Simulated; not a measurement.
# PtSnHf, PBE: a self-consistent calculation at fixed positions

Program: an electronic-structure code (development build), plane waves with its own PAW datasets. The cell is strained, with displaced atoms. It was generated, and needn't be a real material.

## Input

Lengths are in Å, energies in eV and positions fractional. Keys for the starting density, mixing and convergence are left out.

```yaml
crystal:
  lattice:
    - [0.016511, 3.098277, 3.101769]
    - [3.102301, 0.021228, 3.097052]
    - [3.074746, 3.066005, 0.048783]
  atoms:
    - { symbol: Pt, position: [0.480373, 0.479925, 0.520474] }
    - { symbol: Sn, position: [0.994769, 0.016775, 0.98459] }
    - { symbol: Hf, position: [0.262663, 0.264761, 0.201871] }
kpoints:
  mp_grid: { grid: [5, 5, 5], shift: [0.5, 0.0, 0.5] }
magnetization:
  spin_polarized: false
scf:
  occupations: { method: fermi_dirac }
  lower_state_search: "off"
hamiltonian:
  pseudopotentials: { kind: paw }
  xc: pbe
basis:
  ecutwfc: 420
```

## Result

- Free energy: -34268.1428 eV per cell, -11422.7143 eV per atom (its zero depends on the PAW datasets)
- Energy extrapolated to zero smearing: -34268.1126 eV per cell
- Valence electrons: 58
- k-points at the start of the run: 63
- Spin: not polarised

Electrons near each atom are the smooth valence density's integral over a sphere (radii in Å: Pt 1.40, Sn 1.40, Hf 1.40). The spheres may overlap, only waves up to 11 Å⁻¹ are summed, and the values aren't ionic charges.

| Atom | Electrons |
|---|---|
| Pt 1 | 17.24 |
| Sn 2 | 12.67 |
| Hf 3 | 24.58 |

Long-wave Fourier components of the smooth valence density, as the integral over the cell of the density times exp(-iG·r), in electrons:

| h k l | d, Å | Re | Im |
|---|---|---|---|
| 1 1 1 | 3.585 | -5.58 | 17.9 |
| 1 0 0 | 3.559 | -4.59 | -20.4 |
| 0 1 0 | 3.552 | -4.87 | -21.7 |
| 0 0 1 | 3.510 | 2.65 | -15.7 |
| 0 1 1 | 3.080 | 2.11 | -3.83 |
| 1 1 0 | 3.074 | 1.60 | 5.23 |
| 1 0 1 | 3.071 | 2.07 | -2.93 |
| 2 1 1 | 2.192 | 26.4 | 2.80 |
| 1 2 1 | 2.192 | 26.4 | 1.83 |
| 1 -1 0 | 2.179 | 26.4 | 0.96 |
| 1 1 2 | 2.171 | 25.1 | 6.18 |
| 1 0 -1 | 2.160 | 25.0 | -3.47 |
| 0 1 -1 | 2.154 | 24.7 | -4.40 |
| 2 2 1 | 1.870 | -1.00 | -13.4 |

This state isn't known to be the ground state.
